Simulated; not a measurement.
# Be2Li2P2, a composed functional: a self-consistent calculation at fixed positions

Program: an electronic-structure code (development build), plane waves with its own PAW datasets. The cell is strained, with displaced atoms. It was generated, and needn't be a real material.

## Input

Lengths are in Å, energies in eV and positions fractional. Keys for the starting density, mixing and convergence are left out.

```yaml
crystal:
  lattice:
    - [3.677468, 0.054141, 0.056955]
    - [0.054141, 3.710075, 0.029601]
    - [0.094982, 0.049365, 6.21755]
  atoms:
    - { symbol: Be, position: [0.970596, 0.992193, 0.968127] }
    - { symbol: Be, position: [0.473365, 0.440474, 0.03276] }
    - { symbol: Li, position: [0.52073, 0.956943, 0.647795] }
    - { symbol: Li, position: [0.982804, 0.571811, 0.304097] }
    - { symbol: P, position: [0.40247, 0.974068, 0.202281] }
    - { symbol: P, position: [0.996952, 0.51505, 0.761967] }
kpoints:
  mp_grid: { grid: [3, 3, 2], shift: [0, 0, 0] }
magnetization:
  spin_polarized: false
scf:
  occupations: { method: gaussian, width: 0.013 }
hamiltonian:
  pseudopotentials: { kind: paw }
  xc: { exchange: pbe, correlation: pbe, exx: { coeff: 0.249 } }
basis:
  ecutwfc: 420
```

## Result

The hybrid ran on the mesh above. Its free energy and density were then corrected to a 5×5×3 mesh, by adding the change that a PBE run showed between the two meshes.

- Free energy: -2110.9453 eV per cell, -351.8242 eV per atom (its zero depends on the PAW datasets)
- Valence electrons: 20
- k-points at the start of the run: 10
- Spin: not polarised

Electrons near each atom are the smooth valence density's integral over a sphere (radii in Å: Be 1.31, Li 1.40, P 1.39). The spheres may overlap, only waves up to 11 Å⁻¹ are summed, and the values aren't ionic charges.

| Atom | Electrons |
|---|---|
| Be 1 | 2.06 |
| Be 2 | 2.08 |
| Li 3 | 2.68 |
| Li 4 | 2.88 |
| P 5 | 4.80 |
| P 6 | 4.59 |

Long-wave Fourier components of the smooth valence density, as the integral over the cell of the density times exp(-iG·r), in electrons:

| h k l | d, Å | Re | Im |
|---|---|---|---|
| 0 0 1 | 6.215 | 2.02 | -0.16 |
| 0 1 0 | 3.709 | 0.18 | 1.90 |
| 1 0 0 | 3.675 | 0.48 | -1.01 |
| 1 0 1 | 3.206 | -1.15 | 0.14 |
| 0 1 1 | 3.206 | 0.44 | -1.44 |
| 0 1 -1 | 3.163 | -0.47 | 0.07 |
| 1 0 -1 | 3.122 | 1.42 | -1.10 |
| 0 0 2 | 3.107 | -4.53 | -1.45 |
| 1 1 0 | 2.649 | -4.89 | -0.20 |
| 1 -1 0 | 2.573 | -4.58 | -0.98 |
| 1 1 1 | 2.466 | 1.65 | -0.18 |
| 1 0 2 | 2.409 | -1.33 | 3.59 |
| 1 1 -1 | 2.409 | 1.58 | 0.10 |
| 0 1 2 | 2.400 | 0.83 | -3.94 |

This state isn't known to be the ground state.
